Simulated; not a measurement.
# NaGdS2, PBE: a self-consistent calculation at fixed positions

Program: an electronic-structure code (development build), plane waves with its own PAW datasets. The cell is strained, with displaced atoms. It was generated, and needn't be a real material.

## Input

Lengths are in Å, energies in eV and positions fractional. Keys for the starting density, mixing and convergence are left out.

```yaml
crystal:
  lattice:
    - [4.059896, 0.091341, -0.02]
    - [-1.950845, 3.436849, 0.00149]
    - [-2.036667, 1.098909, 6.547127]
  atoms:
    - { symbol: Na, position: [0.943197, 0.986908, 0.983361] }
    - { symbol: Gd, position: [0.554258, 0.494455, 0.496663] }
    - { symbol: S, position: [0.37321, 0.796893, 0.7628] }
    - { symbol: S, position: [0.663951, 0.183667, 0.232429] }
kpoints:
  mp_grid: { grid: [5, 5, 3], shift: [0.0, 0.0, 0.0] }
magnetization:
  spin_polarized: false
scf:
  occupations: { method: fermi_dirac }
  lower_state_search: "off"
hamiltonian:
  pseudopotentials: { kind: paw }
  xc: pbe
basis:
  ecutwfc: 420
```

## Result

- Free energy: -12621.6402 eV per cell, -3155.4100 eV per atom (its zero depends on the PAW datasets)
- Energy extrapolated to zero smearing: -12621.2160 eV per cell
- Valence electrons: 39
- k-points at the start of the run: 38
- Spin: not polarised

Electrons near each atom are the smooth valence density's integral over a sphere (radii in Å: Na 1.40, Gd 1.40, S 1.32). The spheres may overlap, only waves up to 11 Å⁻¹ are summed, and the values aren't ionic charges.

| Atom | Electrons |
|---|---|
| Na 1 | 8.49 |
| Gd 2 | 15.76 |
| S 3 | 5.35 |
| S 4 | 5.32 |

Long-wave Fourier components of the smooth valence density, as its integral over the cell times exp(-iG·r), in electrons:

| h k l | d, Å | Re | Im |
|---|---|---|---|
| 0 0 1 | 6.540 | -6.40 | 0.55 |
| 1 0 0 | 3.511 | -8.73 | 6.93 |
| 0 1 0 | 3.429 | -2.27 | 0.33 |
| 1 -1 -1 | 3.390 | -2.40 | 5.39 |
| 1 0 -1 | 3.371 | 12.1 | -1.62 |
| 0 1 1 | 3.275 | 12.4 | 1.50 |
| 0 0 2 | 3.270 | 11.9 | 1.73 |
| 1 -1 0 | 3.238 | 11.3 | -1.20 |
| 1 0 1 | 2.874 | 19.2 | -0.69 |
| 0 1 -1 | 2.844 | 21.2 | 0.20 |
| 1 -1 -2 | 2.823 | 20.2 | -4.58 |
| 1 0 -2 | 2.658 | -0.54 | 4.19 |
| 0 1 2 | 2.598 | -5.18 | 0.92 |
| 1 -1 1 | 2.578 | -4.19 | 5.74 |

This state isn't known to be the ground state.
